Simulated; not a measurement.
# Cl2B6Br4, a composed functional: a self-consistent calculation at fixed positions

Program: an electronic-structure code (development build), plane waves with its own PAW datasets. The cell is a known structure type with other elements put in, at an estimated volume. It was generated, and needn't be a real material.

## Input

Lengths are in Å, energies in eV and positions fractional. Keys for the starting density, mixing and convergence are left out.

```yaml
crystal:
  lattice:
    - [3.877232, 0.0, 0.0]
    - [-1.938616, 3.357783, 0.0]
    - [0.0, 0.0, 15.336496]
  atoms:
    - { symbol: Cl, position: [0.0, 0.0, 0.5] }
    - { symbol: Cl, position: [0.0, 0.0, 0.0] }
    - { symbol: B, position: [0.6688, 0.8344, 0.25] }
    - { symbol: B, position: [0.8344, 0.6688, 0.75] }
    - { symbol: B, position: [0.1656, 0.8344, 0.25] }
    - { symbol: B, position: [0.3312, 0.1656, 0.75] }
    - { symbol: B, position: [0.1656, 0.3312, 0.25] }
    - { symbol: B, position: [0.8344, 0.1656, 0.75] }
    - { symbol: Br, position: [0.6667, 0.3333, 0.37005] }
    - { symbol: Br, position: [0.3334, 0.6667, 0.87005] }
    - { symbol: Br, position: [0.6667, 0.3333, 0.12995] }
    - { symbol: Br, position: [0.3333, 0.6666, 0.62995] }
kpoints:
  mp_grid: { grid: [5, 5, 2], shift: [0.0, 0.0, 0.0] }
magnetization:
  spin_polarized: false
scf:
  occupations: { method: fermi_dirac }
  lower_state_search: "off"
hamiltonian:
  pseudopotentials: { kind: paw }
  xc: { exchange: r2scan, correlation: pbe }
basis:
  ecutwfc: 500
```

## Result

- Free energy: -14263.0738 eV per cell, -1188.5895 eV per atom (its zero depends on the PAW datasets)
- Energy extrapolated to zero smearing: -14262.9565 eV per cell
- Valence electrons: 60
- k-points at the start of the run: 18
- Spin: not polarised

Electrons near each atom are the smooth valence density's integral over a sphere (radii in Å: Cl 1.28, B 1.15, Br 1.40). The spheres may overlap, only waves up to 11 Å⁻¹ are summed, and the values aren't ionic charges.

| Atom | Electrons |
|---|---|
| Cl 1 | 6.13 |
| Cl 2 | 6.13 |
| B 3 | 2.63 |
| B 4 | 2.63 |
| B 5 | 2.63 |
| B 6 | 2.63 |
| B 7 | 2.63 |
| B 8 | 2.63 |
| Br 9 | 5.96 |
| Br 10 | 5.96 |
| Br 11 | 5.96 |
| Br 12 | 5.96 |

Long-wave Fourier components of the smooth valence density, as its integral over the cell times exp(-iG·r), in electrons:

| h k l | d, Å | Re | Im |
|---|---|---|---|
| 0 0 2 | 7.668 | -4.17 | 0.00 |
| 0 0 4 | 3.834 | 4.13 | 0.00 |
| 1 0 0 | 3.358 | 2.90 | 0.00 |
| 0 1 0 | 3.358 | 2.90 | 0.00 |
| 1 -1 0 | 3.358 | 2.90 | 0.00 |
| 1 0 1 | 3.280 | 5.84 | 0.00 |
| 1 0 -1 | 3.280 | -5.84 | 0.00 |
| 0 1 1 | 3.280 | -5.84 | 0.00 |
| 0 1 -1 | 3.280 | 5.84 | 0.00 |
| 1 -1 1 | 3.280 | -5.84 | 0.00 |
| 1 -1 -1 | 3.280 | 5.84 | 0.00 |
| 1 0 2 | 3.076 | 6.33 | 0.00 |
| 1 0 -2 | 3.076 | 6.33 | 0.00 |
| 0 1 2 | 3.076 | 6.33 | 0.00 |

This state isn't known to be the ground state.
